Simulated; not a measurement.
# TaS2Pb, PBE0 with spin-orbit coupling: a self-consistent calculation at fixed positions

Program: an electronic-structure code (development build), plane waves with its own PAW datasets. The cell is a known structure type with other elements put in, at an estimated volume. It was generated, and needn't be a real material.

## Input

Lengths are in Å, energies in eV and positions fractional. Keys for the starting density, mixing and convergence are left out.

```yaml
crystal:
  lattice:
    - [3.343966, 0.0, 0.0]
    - [-1.671983, 2.895962, 0.0]
    - [0.0, 0.0, 9.088976]
  atoms:
    - { symbol: Ta, position: [0.3333, 0.6667, 0.5] }
    - { symbol: S, position: [0.0, 0.0, 0.31] }
    - { symbol: S, position: [0.0, 0.0, 0.69] }
    - { symbol: Pb, position: [0.0, 0.0, 0.0] }
kpoints:
  mp_grid: { grid: [4, 4, 1], shift: [0, 0, 0] }
magnetization:
  noncollinear: true
  spin_orbit: true
scf:
  occupations: { method: fermi_dirac }
hamiltonian:
  pseudopotentials: { kind: paw_fr }
  xc: pbe0
basis:
  ecutwfc: 420
```

## Result

The hybrid ran on the mesh above. Its free energy and density were then corrected to a 6×6×2 mesh, by adding the change that a PBE run showed between the two meshes.

- Free energy: -23661.7007 eV per cell, -5915.4252 eV per atom (its zero depends on the PAW datasets)
- Valence electrons: 39
- k-points at the start of the run: 7
- Spin: spinor wavefunctions, with every site's spin moment under 0.01 μB

Electrons near each atom are the smooth valence density's integral over a sphere (radii in Å: Ta 1.40, S 1.32, Pb 1.40). The spheres may overlap, only waves up to 11 Å⁻¹ are summed, and the values aren't ionic charges.

| Atom | Electrons |
|---|---|
| Ta 1 | 10.98 |
| S 2 | 5.41 |
| S 3 | 5.41 |
| Pb 4 | 12.00 |

Long-wave Fourier components of the smooth valence density, as the integral over the cell of the density times exp(-iG·r), in electrons:

| h k l | d, Å | Re | Im |
|---|---|---|---|
| 0 0 1 | 9.089 | -3.08 | 0.00 |
| 0 0 2 | 4.545 | 13.4 | 0.00 |
| 0 0 3 | 3.030 | 6.01 | 0.00 |
| 0 1 0 | 2.896 | 8.97 | 5.32 |
| 1 0 0 | 2.896 | 8.97 | -5.32 |
| 1 -1 0 | 2.896 | 8.95 | 5.32 |
| 0 1 1 | 2.759 | 8.06 | -4.99 |
| 0 1 -1 | 2.759 | 8.06 | -4.99 |
| 1 0 1 | 2.759 | 8.06 | 4.99 |
| 1 0 -1 | 2.759 | 8.06 | 4.99 |
| 1 -1 1 | 2.759 | 8.07 | -4.98 |
| 1 -1 -1 | 2.759 | 8.07 | -4.98 |
| 0 1 2 | 2.442 | 1.01 | 4.16 |
| 0 1 -2 | 2.442 | 1.01 | 4.16 |

This state isn't known to be the ground state.
